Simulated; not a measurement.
# O4Al2Au2Be, PBEsol with spin-orbit coupling: a self-consistent calculation at fixed positions

Program: an electronic-structure code (development build), plane waves with its own PAW datasets. The cell is a crystal's, with a point defect. It was generated, and needn't be a real material.

## Input

Lengths are in Å, energies in eV and positions fractional. Keys for the starting density, mixing and convergence are left out.

```yaml
crystal:
  lattice:
    - [3.027323, 0.023161, -0.012758]
    - [-1.493603, 2.802648, 0.00639]
    - [-0.052342, 5.4e-05, 13.188914]
  atoms:
    - { symbol: O, position: [0.319189, 0.667169, 0.080257] }
    - { symbol: O, position: [0.670227, 0.336582, 0.575832] }
    - { symbol: O, position: [0.341982, 0.700402, 0.422804] }
    - { symbol: O, position: [0.692027, 0.336342, 0.921423] }
    - { symbol: Al, position: [0.003529, 0.008243, 0.007248] }
    - { symbol: Al, position: [0.987247, 0.004886, 0.49905] }
    - { symbol: Au, position: [0.321846, 0.674587, 0.247022] }
    - { symbol: Au, position: [0.702324, 0.344951, 0.752765] }
    - { symbol: Be, position: [0.6571, 0.330092, 0.113969] }
kpoints:
  mp_grid: { grid: [7, 6, 2], shift: [0.5, 0.0, 0.5] }
magnetization:
  noncollinear: true
  spin_orbit: true
scf:
  occupations: { method: fermi_dirac }
hamiltonian:
  pseudopotentials: { kind: paw_fr }
  xc: pbesol
total_charge: -1
basis:
  ecutwfc: 420
```

## Result

- Free energy: -29458.8095 eV per cell, -3273.2011 eV per atom (its zero depends on the PAW datasets)
- Energy extrapolated to zero smearing: -29458.7755 eV per cell
- Valence electrons: 71
- k-points at the start of the run: 42
- Spin: spinor wavefunctions, with every site's spin moment under 0.01 μB

Electrons near each atom are the smooth valence density's integral over a sphere (radii in Å: O 0.95, Al 1.40, Au 1.40, Be 1.31). The spheres may overlap, only waves up to 11 Å⁻¹ are summed, and the values aren't ionic charges.

| Atom | Electrons |
|---|---|
| O 1 | 5.83 |
| O 2 | 5.65 |
| O 3 | 5.67 |
| O 4 | 5.63 |
| Al 5 | 2.90 |
| Al 6 | 2.64 |
| Au 7 | 17.94 |
| Au 8 | 17.73 |
| Be 9 | 2.83 |

Long-wave Fourier components of the smooth valence density, as its integral over the cell times exp(-iG·r), in electrons:

| h k l | d, Å | Re | Im |
|---|---|---|---|
| 0 0 1 | 13.189 | 1.91 | -1.46 |
| 0 0 2 | 6.594 | -17.2 | -1.67 |
| 0 0 3 | 4.396 | -2.84 | -1.04 |
| 0 0 4 | 3.297 | 18.9 | -0.08 |
| 0 1 0 | 2.814 | -18.6 | 0.61 |
| 0 1 1 | 2.752 | 24.2 | -2.18 |
| 0 1 -1 | 2.752 | -26.0 | 0.76 |
| 1 0 0 | 2.683 | -14.9 | 1.19 |
| 1 -1 0 | 2.650 | -21.9 | -0.36 |
| 0 0 5 | 2.638 | 1.35 | 0.38 |
| 1 0 -1 | 2.632 | 26.2 | -1.66 |
| 1 0 1 | 2.625 | -24.8 | 1.99 |
| 1 -1 -1 | 2.601 | -22.3 | 0.13 |
| 1 -1 1 | 2.594 | 21.3 | 0.23 |

This state isn't known to be the ground state.
